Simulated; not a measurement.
# Ru4S8, a composed functional: a self-consistent calculation at fixed positions

Program: an electronic-structure code (development build), plane waves with its own PAW datasets. The cell matches entry 9014377 of the Crystallography Open Database, at 1.045 times its volume per atom.

## Input

Lengths are in Å, energies in eV and positions fractional. Keys for the starting density, mixing and convergence are left out.

```yaml
crystal:
  lattice:
    - [5.65290259, 0.0, 0.0]
    - [0.0, 5.65290259, 0.0]
    - [0.0, 0.0, 5.65290259]
  atoms:
    - { symbol: Ru, position: [0.0, 0.0, 0.0] }
    - { symbol: Ru, position: [0.5, 0.0, 0.5] }
    - { symbol: Ru, position: [0.5, 0.5, 0.0] }
    - { symbol: Ru, position: [0.0, 0.5, 0.5] }
    - { symbol: S, position: [0.625, 0.625, 0.625] }
    - { symbol: S, position: [0.875, 0.375, 0.125] }
    - { symbol: S, position: [0.125, 0.875, 0.375] }
    - { symbol: S, position: [0.375, 0.125, 0.875] }
    - { symbol: S, position: [0.375, 0.375, 0.375] }
    - { symbol: S, position: [0.125, 0.625, 0.875] }
    - { symbol: S, position: [0.875, 0.125, 0.625] }
    - { symbol: S, position: [0.625, 0.875, 0.125] }
kpoints:
  mp_grid: { grid: [3, 3, 3], shift: [0.0, 0.0, 0.0] }
magnetization:
  spin_polarized: false
scf:
  occupations: { method: gaussian, width: 0.0184 }
  lower_state_search: "off"
hamiltonian:
  pseudopotentials: { kind: paw }
  xc: { exchange: { rpw86: 0.8, slater: 0.2 }, correlation: pbe }
basis:
  ecutwfc: 420
```

## Result

- Free energy: -30751.0977 eV per cell, -2562.5915 eV per atom (its zero depends on the PAW datasets)
- Energy extrapolated to zero smearing: -30751.0970 eV per cell
- Valence electrons: 112
- k-points at the start of the run: 4
- Spin: not polarised

Electrons near each atom are the smooth valence density's integral over a sphere (radii in Å: Ru 1.40, S 1.32). The spheres may overlap, only waves up to 11 Å⁻¹ are summed, and the values aren't ionic charges.

| Atom | Electrons |
|---|---|
| Ru 1 | 15.57 |
| Ru 2 | 15.57 |
| Ru 3 | 15.57 |
| Ru 4 | 15.57 |
| S 5 | 5.54 |
| S 6 | 5.54 |
| S 7 | 5.54 |
| S 8 | 5.54 |
| S 9 | 5.54 |
| S 10 | 5.54 |
| S 11 | 5.54 |
| S 12 | 5.54 |

Long-wave Fourier components of the smooth valence density, as its integral over the cell times exp(-iG·r), in electrons:

| h k l | d, Å | Re | Im |
|---|---|---|---|
| 1 1 1 | 3.264 | 33.2 | 0.00 |
| 1 1 -1 | 3.264 | 33.2 | 0.00 |
| 1 -1 1 | 3.264 | 33.2 | 0.00 |
| 1 -1 -1 | 3.264 | 33.2 | 0.00 |
| 0 0 2 | 2.826 | 36.5 | 0.00 |
| 0 2 0 | 2.826 | 36.5 | 0.00 |
| 2 0 0 | 2.826 | 36.5 | 0.00 |
| 0 2 1 | 2.528 | 10.1 | 0.00 |
| 0 2 -1 | 2.528 | -10.1 | 0.00 |
| 1 0 2 | 2.528 | 10.1 | 0.00 |
| 1 0 -2 | 2.528 | -10.1 | 0.00 |
| 2 1 0 | 2.528 | 10.1 | 0.00 |
| 2 -1 0 | 2.528 | -10.1 | 0.00 |
| 1 1 2 | 2.308 | -5.70 | 0.00 |

This state isn't known to be the ground state.
